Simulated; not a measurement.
# EuF3Cs, LDA +U: a self-consistent calculation at fixed positions

Program: an electronic-structure code (development build), plane waves with its own PAW datasets. The cell is a known structure type with other elements put in, at an estimated volume. It was generated, and needn't be a real material.

## Input

Lengths are in Å, energies in eV and positions fractional. Keys for the starting density, mixing and convergence are left out.

```yaml
crystal:
  lattice:
    - [5.03159448, 0.0, 0.0]
    - [0.0, 5.03159448, 0.0]
    - [0.0, 0.0, 5.03159448]
  atoms:
    - { symbol: Eu, position: [0.0, 0.0, 0.0], spin: 7.0 }
    - { symbol: F, position: [0.5, 0.0, 0.0] }
    - { symbol: F, position: [0.0, 0.5, 0.0] }
    - { symbol: F, position: [0.0, 0.0, 0.5] }
    - { symbol: Cs, position: [0.5, 0.5, 0.5] }
kpoints:
  mp_grid: { grid: [4, 4, 4], shift: [0.5, 0.5, 0.5] }
magnetization:
  spin_polarized: true
scf:
  occupations: { method: fermi_dirac }
hamiltonian:
  pseudopotentials: { kind: paw }
  xc: lda
  hubbard:
    projectors: all-electron-ortho-atomic
    sites: [{ species: Eu, l: f, u_eff: 2.69 }]
basis:
  ecutwfc: 420
```

## Result

- Free energy: -16459.3029 eV per cell, -3291.8606 eV per atom (its zero depends on the PAW datasets)
- Energy extrapolated to zero smearing: -16459.2975 eV per cell
- Valence electrons: 47
- k-points at the start of the run: 4
- Spin: collinear
- Total spin moment of the cell: about 7.0 μB

Electrons near each atom are the smooth valence density's integral over a sphere (radii in Å: Eu 1.40, F 0.96, Cs 1.40). The spheres may overlap, only waves up to 11 Å⁻¹ are summed, and the values aren't ionic charges. The spin moments are the program's own, from other spheres that don't overlap.

| Atom | Electrons | Spin moment, μB |
|---|---|---|
| Eu 1 | 14.81 | 6.75 |
| F 2 | 6.64 | -0.01 |
| F 3 | 6.64 | -0.01 |
| F 4 | 6.64 | -0.01 |
| Cs 5 | 6.64 | 0.00 |

Eigenvalues of the Hubbard occupation matrices (spin up; spin down):

- Eu 1 4f: 0.99 0.99 0.99 0.99 1.00 1.00 1.00; 0.00 0.00 0.00 0.00 0.00 0.00 0.00

Long-wave Fourier components of the smooth valence density, as its integral over the cell times exp(-iG·r), in electrons:

| h k l | d, Å | Re | Im |
|---|---|---|---|
| 0 0 1 | 5.032 | 14.2 | 0.00 |
| 0 1 0 | 5.032 | 14.2 | 0.00 |
| 1 0 0 | 5.032 | 14.2 | 0.00 |
| 0 1 1 | 3.558 | 9.18 | 0.00 |
| 0 1 -1 | 3.558 | 9.18 | 0.00 |
| 1 0 1 | 3.558 | 9.18 | 0.00 |
| 1 0 -1 | 3.558 | 9.18 | 0.00 |
| 1 1 0 | 3.558 | 9.18 | 0.00 |
| 1 -1 0 | 3.558 | 9.18 | 0.00 |
| 1 1 1 | 2.905 | -9.52 | 0.00 |
| 1 1 -1 | 2.905 | -9.52 | 0.00 |
| 1 -1 1 | 2.905 | -9.52 | 0.00 |
| 1 -1 -1 | 2.905 | -9.52 | 0.00 |
| 0 0 2 | 2.516 | 25.0 | 0.00 |

This state isn't known to be the ground state.
